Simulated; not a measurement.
# Cd3Ge, a composed functional: a self-consistent calculation at fixed positions

Program: an electronic-structure code (development build), plane waves with its own PAW datasets. The cell is a known structure type with other elements put in, then strained and with its atoms displaced. It was generated, and needn't be a real material.

## Input

Lengths are in Å, energies in eV and positions fractional. Keys for the starting density, mixing and convergence are left out.

```yaml
crystal:
  lattice:
    - [4.302563, 0.077383, -0.040404]
    - [0.077383, 4.284057, -0.053878]
    - [-0.040404, -0.053878, 4.308392]
  atoms:
    - { symbol: Cd, position: [0.047382, 0.486371, 0.488235] }
    - { symbol: Cd, position: [0.437026, 0.963876, 0.482725] }
    - { symbol: Cd, position: [0.529989, 0.498691, 0.008592] }
    - { symbol: Ge, position: [0.009438, 0.079934, 0.978169] }
kpoints:
  mp_grid: { grid: [4, 4, 4], shift: [0.0, 0.5, 0.0] }
magnetization:
  spin_polarized: false
scf:
  occupations: { method: fermi_dirac }
  lower_state_search: "off"
hamiltonian:
  pseudopotentials: { kind: paw }
  xc:
    exchange: { pbe: { weight: 1.0, kappa: 0.73, mu: 0.1142 } }
    correlation: lyp
basis:
  ecutwfc: 420
```

## Result

- Free energy: -28730.7449 eV per cell, -7182.6862 eV per atom (its zero depends on the PAW datasets)
- Energy extrapolated to zero smearing: -28730.7096 eV per cell
- Valence electrons: 74
- k-points at the start of the run: 32
- Spin: not polarised

Electrons near each atom are the smooth valence density's integral over a sphere (radii in Å: Cd 1.40, Ge 1.40). The spheres may overlap, only waves up to 11 Å⁻¹ are summed, and the values aren't ionic charges.

| Atom | Electrons |
|---|---|
| Cd 1 | 18.89 |
| Cd 2 | 18.87 |
| Cd 3 | 18.84 |
| Ge 4 | 12.87 |

Long-wave Fourier components of the smooth valence density, as its integral over the cell times exp(-iG·r), in electrons:

| h k l | d, Å | Re | Im |
|---|---|---|---|
| 0 0 1 | 4.307 | -4.76 | -2.27 |
| 1 0 0 | 4.300 | -3.96 | -8.64 |
| 0 1 0 | 4.281 | -6.54 | -3.34 |
| 1 1 0 | 3.089 | -2.71 | -12.8 |
| 0 1 -1 | 3.074 | -5.68 | -8.15 |
| 1 0 -1 | 3.071 | -3.53 | 8.75 |
| 1 0 1 | 3.016 | -4.74 | 13.5 |
| 0 1 1 | 3.000 | -3.80 | -5.12 |
| 1 -1 0 | 2.981 | -3.77 | 4.26 |
| 1 1 -1 | 2.548 | 40.1 | -4.58 |
| 1 1 1 | 2.475 | 39.0 | -0.05 |
| 1 -1 1 | 2.456 | 40.2 | 1.42 |
| 1 -1 -1 | 2.446 | 41.0 | -3.46 |
| 0 0 2 | 2.153 | 37.1 | 4.64 |

This state isn't known to be the ground state.
